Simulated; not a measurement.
# Cd4Pt6S4, PBE: a self-consistent calculation at fixed positions

Program: an electronic-structure code (development build), plane waves with its own PAW datasets. The cell is a known structure type with other elements put in, then strained and with its atoms displaced. It was generated, and needn't be a real material.

## Input

Lengths are in Å, energies in eV and positions fractional. Keys for the starting density, mixing and convergence are left out.

```yaml
crystal:
  lattice:
    - [-4.074689, 4.16443, 3.874807]
    - [4.115513, -4.313973, 4.065175]
    - [3.914258, 4.153542, -4.024351]
  atoms:
    - { symbol: Cd, position: [0.496687, 0.9844, 0.47091] }
    - { symbol: Cd, position: [0.010869, 0.026175, 0.010143] }
    - { symbol: Cd, position: [0.992661, 0.485388, 0.50462] }
    - { symbol: Cd, position: [0.4854, 0.520245, 0.999869] }
    - { symbol: Pt, position: [0.255899, 0.544412, 0.290539] }
    - { symbol: Pt, position: [0.758613, 0.952963, 0.214228] }
    - { symbol: Pt, position: [0.292368, 0.247157, 0.528416] }
    - { symbol: Pt, position: [0.201042, 0.75213, 0.949336] }
    - { symbol: Pt, position: [0.540114, 0.295554, 0.243596] }
    - { symbol: Pt, position: [0.96858, 0.245419, 0.760578] }
    - { symbol: S, position: [0.963007, 0.506888, 0.00799] }
    - { symbol: S, position: [0.005611, 0.963441, 0.49229] }
    - { symbol: S, position: [0.576828, 0.580162, 0.558702] }
    - { symbol: S, position: [0.464181, 0.964207, 0.931487] }
kpoints:
  mp_grid: { grid: [3, 3, 3], shift: [0.0, 0.0, 0.0] }
magnetization:
  spin_polarized: false
scf:
  occupations: { method: fermi_dirac }
  lower_state_search: "off"
hamiltonian:
  pseudopotentials: { kind: paw }
  xc: pbe
total_charge: 1
basis:
  ecutwfc: 420
```

## Result

- Free energy: -111779.1343 eV per cell, -7984.2239 eV per atom (its zero depends on the PAW datasets)
- Energy extrapolated to zero smearing: -111779.0164 eV per cell
- Valence electrons: 211
- k-points at the start of the run: 14
- Spin: not polarised

Electrons near each atom are the smooth valence density's integral over a sphere (radii in Å: Cd 1.40, Pt 1.40, S 1.32). The spheres may overlap, only waves up to 11 Å⁻¹ are summed, and the values aren't ionic charges.

| Atom | Electrons |
|---|---|
| Cd 1 | 18.77 |
| Cd 2 | 18.73 |
| Cd 3 | 18.81 |
| Cd 4 | 18.81 |
| Pt 5 | 17.20 |
| Pt 6 | 17.26 |
| Pt 7 | 17.20 |
| Pt 8 | 17.63 |
| Pt 9 | 17.10 |
| Pt 10 | 17.31 |
| S 11 | 6.04 |
| S 12 | 5.88 |
| S 13 | 5.55 |
| S 14 | 6.00 |

Long-wave Fourier components of the smooth valence density, as its integral over the cell times exp(-iG·r), in electrons:

| h k l | d, Å | Re | Im |
|---|---|---|---|
| 1 -1 0 | 5.888 | -0.73 | 25.5 |
| 0 1 -1 | 5.846 | -0.28 | 25.0 |
| 0 1 0 | 5.669 | -3.28 | -17.4 |
| 0 0 1 | 5.663 | 0.81 | -23.0 |
| 1 0 0 | 5.637 | 1.57 | -22.9 |
| 1 0 -1 | 5.617 | 0.77 | -25.7 |
| 1 -1 1 | 4.154 | 25.5 | -2.18 |
| 1 -1 -1 | 4.013 | 24.6 | 7.04 |
| 1 1 -1 | 3.968 | 24.3 | 1.85 |
| 1 -2 1 | 3.440 | -7.46 | -30.3 |
| 1 -2 0 | 3.362 | 12.8 | 21.9 |
| 2 -1 0 | 3.342 | -13.0 | 24.1 |
| 0 2 -1 | 3.341 | -8.38 | 21.0 |
| 0 1 -2 | 3.338 | 12.9 | 18.8 |

This state isn't known to be the ground state.
